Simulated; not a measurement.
# K2Si4, r2SCAN: a self-consistent calculation at fixed positions

Program: an electronic-structure code (development build), plane waves with its own PAW datasets. The cell is a known structure type with other elements put in, at an estimated volume. It was generated, and needn't be a real material.

## Input

Lengths are in Å, energies in eV and positions fractional. Keys for the starting density, mixing and convergence are left out.

```yaml
crystal:
  lattice:
    - [0.0, 4.158848, 0.0]
    - [4.158848, 0.0, 0.0]
    - [2.079424, 2.079424, -7.199015]
  atoms:
    - { symbol: K, position: [0.0, 0.0, 0.0] }
    - { symbol: K, position: [0.75, 0.25, 0.5] }
    - { symbol: Si, position: [0.417, 0.417, 0.166] }
    - { symbol: Si, position: [0.167, 0.667, 0.666] }
    - { symbol: Si, position: [0.333, 0.833, 0.334] }
    - { symbol: Si, position: [0.583, 0.583, 0.834] }
kpoints:
  mp_grid: { grid: [5, 5, 3], shift: [0.0, 0.0, 0.0] }
magnetization:
  spin_polarized: false
scf:
  occupations: { method: fermi_dirac, width: 0.0559 }
  lower_state_search: "off"
hamiltonian:
  pseudopotentials: { kind: paw }
  xc: r2scan
basis:
  ecutwfc: 500
```

## Result

- Free energy: -5639.3157 eV per cell, -939.8860 eV per atom (its zero depends on the PAW datasets)
- Energy extrapolated to zero smearing: -5639.3000 eV per cell
- Valence electrons: 34
- k-points at the start of the run: 24
- Spin: not polarised

Electrons near each atom are the smooth valence density's integral over a sphere (radii in Å: K 1.40, Si 1.40). The spheres may overlap, only waves up to 11 Å⁻¹ are summed, and the values aren't ionic charges.

| Atom | Electrons |
|---|---|
| K 1 | 8.01 |
| K 2 | 8.01 |
| Si 3 | 3.38 |
| Si 4 | 3.38 |
| Si 5 | 3.38 |
| Si 6 | 3.38 |

Long-wave Fourier components of the smooth valence density, as its integral over the cell times exp(-iG·r), in electrons:

| h k l | d, Å | Re | Im |
|---|---|---|---|
| 0 1 0 | 3.995 | 2.94 | -2.94 |
| 0 1 1 | 3.995 | 2.94 | 2.94 |
| 1 0 0 | 3.995 | 2.94 | 2.94 |
| 1 0 1 | 3.995 | 2.94 | -2.94 |
| 0 0 2 | 3.599 | 8.33 | 0.00 |
| 0 1 2 | 3.143 | 5.15 | -5.15 |
| 0 1 -1 | 3.143 | 5.16 | 5.16 |
| 1 0 2 | 3.143 | 5.15 | 5.15 |
| 1 0 -1 | 3.143 | 5.16 | -5.16 |
| 1 1 0 | 2.722 | 10.7 | 0.00 |
| 1 1 2 | 2.722 | 10.7 | 0.00 |
| 1 -1 1 | 2.722 | 10.7 | 0.00 |
| 1 -1 -1 | 2.722 | 10.7 | 0.00 |
| 0 1 3 | 2.368 | 4.54 | 4.54 |

This state isn't known to be the ground state.
